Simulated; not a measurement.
# CrRb2F6, a composed functional: a self-consistent calculation at fixed positions

Program: an electronic-structure code (development build), plane waves with its own PAW datasets. The cell is strained, with displaced atoms. It was generated, and needn't be a real material.

## Input

Lengths are in Å, energies in eV and positions fractional. Keys for the starting density, mixing and convergence are left out.

```yaml
crystal:
  lattice:
    - [-0.014024, 4.215125, 4.293498]
    - [4.182887, 0.031261, 4.248213]
    - [4.291154, 4.278107, -0.077006]
  atoms:
    - { symbol: Cr, position: [0.999989, 0.004439, 0.99451] }
    - { symbol: Rb, position: [0.256451, 0.244986, 0.248869] }
    - { symbol: Rb, position: [0.751321, 0.750748, 0.754051] }
    - { symbol: F, position: [0.798356, 0.196785, 0.202641] }
    - { symbol: F, position: [0.19181, 0.806778, 0.199789] }
    - { symbol: F, position: [0.183214, 0.806753, 0.80797] }
    - { symbol: F, position: [0.78998, 0.208624, 0.799243] }
    - { symbol: F, position: [0.203428, 0.198467, 0.800525] }
    - { symbol: F, position: [0.796443, 0.804701, 0.202092] }
kpoints:
  mp_grid: { grid: [4, 4, 4], shift: [0.5, 0.0, 0.0] }
magnetization:
  spin_polarized: false
scf:
  occupations: { method: fermi_dirac }
  lower_state_search: "off"
hamiltonian:
  pseudopotentials: { kind: paw }
  xc: { exchange: b88, correlation: pbe }
basis:
  ecutwfc: 420
```

## Result

- Free energy: -14808.5097 eV per cell, -1645.3900 eV per atom (its zero depends on the PAW datasets)
- Energy extrapolated to zero smearing: -14808.3236 eV per cell
- Valence electrons: 74
- k-points at the start of the run: 32
- Spin: not polarised

Electrons near each atom are the smooth valence density's integral over a sphere (radii in Å: Cr 1.40, Rb 1.40, F 0.96). The spheres may overlap, only waves up to 11 Å⁻¹ are summed, and the values aren't ionic charges.

| Atom | Electrons |
|---|---|
| Cr 1 | 18.04 |
| Rb 2 | 7.46 |
| Rb 3 | 7.46 |
| F 4 | 6.81 |
| F 5 | 6.82 |
| F 6 | 6.86 |
| F 7 | 6.80 |
| F 8 | 6.80 |
| F 9 | 6.79 |

Long-wave Fourier components of the smooth valence density, as the integral over the cell of the density times exp(-iG·r), in electrons:

| h k l | d, Å | Re | Im |
|---|---|---|---|
| 0 0 1 | 5.016 | 23.9 | 0.20 |
| 1 0 0 | 4.917 | 23.5 | 0.56 |
| 1 1 1 | 4.898 | 23.2 | 0.10 |
| 0 1 0 | 4.848 | 24.2 | -0.62 |
| 1 1 0 | 4.308 | 14.1 | 0.63 |
| 0 1 1 | 4.242 | 14.6 | -0.35 |
| 1 0 1 | 4.230 | 14.1 | 0.37 |
| 1 0 -1 | 3.067 | 11.3 | -0.70 |
| 1 1 2 | 3.029 | 11.0 | -0.12 |
| 0 1 -1 | 3.029 | 10.9 | 0.34 |
| 2 1 1 | 3.008 | 10.6 | 0.01 |
| 1 2 1 | 2.981 | 11.0 | -0.43 |
| 1 -1 0 | 2.963 | 11.1 | -1.46 |
| 1 1 -1 | 2.621 | 6.64 | -0.22 |

This state isn't known to be the ground state. Spin polarisation was switched off, and a magnetic state may lie much lower.
